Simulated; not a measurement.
# O9BaTa2Bi2, r2SCAN: a self-consistent calculation at fixed positions

Program: an electronic-structure code (development build), plane waves with its own PAW datasets. The cell is strained, with displaced atoms. It was generated, and needn't be a real material.

## Input

Lengths are in Å, energies in eV and positions fractional. Keys for the starting density, mixing and convergence are left out.

```yaml
crystal:
  lattice:
    - [4.2e-05, 3.810346, 0.103179]
    - [3.929551, 4.2e-05, -0.062838]
    - [2.169535, 1.569017, -13.056273]
  atoms:
    - { symbol: O, position: [0.342528, 0.329198, 0.320727] }
    - { symbol: O, position: [0.654814, 0.669624, 0.68118] }
    - { symbol: Ba, position: [0.001347, 0.003591, 0.99616] }
    - { symbol: Ta, position: [0.410428, 0.418394, 0.176964] }
    - { symbol: Ta, position: [0.575441, 0.582338, 0.828483] }
    - { symbol: O, position: [0.509641, 0.516622, 0.999766] }
    - { symbol: O, position: [0.738089, 0.256214, 0.507293] }
    - { symbol: O, position: [0.230327, 0.7606, 0.505193] }
    - { symbol: O, position: [0.918229, 0.394782, 0.155076] }
    - { symbol: O, position: [0.413735, 0.93632, 0.158031] }
    - { symbol: O, position: [0.047748, 0.57565, 0.839919] }
    - { symbol: O, position: [0.560705, 0.084657, 0.84651] }
    - { symbol: Bi, position: [0.197333, 0.232104, 0.590344] }
    - { symbol: Bi, position: [0.787172, 0.815421, 0.408608] }
kpoints:
  mp_grid: { grid: [5, 5, 2], shift: [0.5, 0.0, 0.0] }
magnetization:
  spin_polarized: false
scf:
  occupations: { method: fermi_dirac, width: 0.0163 }
  lower_state_search: "off"
hamiltonian:
  pseudopotentials: { kind: paw }
  xc: r2scan
basis:
  ecutwfc: 500
```

## Result

- Free energy: -55803.7445 eV per cell, -3985.9817 eV per atom (its zero depends on the PAW datasets)
- Energy extrapolated to zero smearing: -55803.7445 eV per cell
- Valence electrons: 120
- k-points at the start of the run: 26
- Spin: not polarised

Electrons near each atom are the smooth valence density's integral over a sphere (radii in Å: O 0.95, Ba 1.40, Ta 1.40, Bi 1.40). The spheres may overlap, only waves up to 11 Å⁻¹ are summed, and the values aren't ionic charges.

| Atom | Electrons |
|---|---|
| O 1 | 5.71 |
| O 2 | 5.67 |
| Ba 3 | 7.47 |
| Ta 4 | 11.97 |
| Ta 5 | 12.08 |
| O 6 | 5.73 |
| O 7 | 5.75 |
| O 8 | 5.75 |
| O 9 | 5.88 |
| O 10 | 5.83 |
| O 11 | 5.93 |
| O 12 | 5.85 |
| Bi 13 | 12.68 |
| Bi 14 | 12.54 |

Long-wave Fourier components of the smooth valence density, as its integral over the cell times exp(-iG·r), in electrons:

| h k l | d, Å | Re | Im |
|---|---|---|---|
| 0 0 1 | 13.058 | -1.15 | 0.51 |
| 0 0 2 | 6.529 | 6.50 | 0.00 |
| 0 0 3 | 4.353 | -24.3 | 2.39 |
| 0 1 1 | 3.903 | -14.4 | -1.81 |
| 0 1 0 | 3.866 | -13.5 | -1.73 |
| 1 0 0 | 3.795 | -14.0 | 0.19 |
| 1 0 1 | 3.739 | -14.1 | 0.73 |
| 0 1 2 | 3.624 | -3.77 | 2.21 |
| 1 0 -1 | 3.557 | -3.38 | -0.25 |
| 0 1 -1 | 3.539 | -2.30 | 2.41 |
| 1 0 2 | 3.422 | -3.20 | -0.37 |
| 0 0 4 | 3.264 | -12.6 | -0.83 |
| 0 1 3 | 3.188 | 25.4 | -0.47 |
| 1 0 -2 | 3.156 | 25.2 | 1.95 |

This state isn't known to be the ground state.
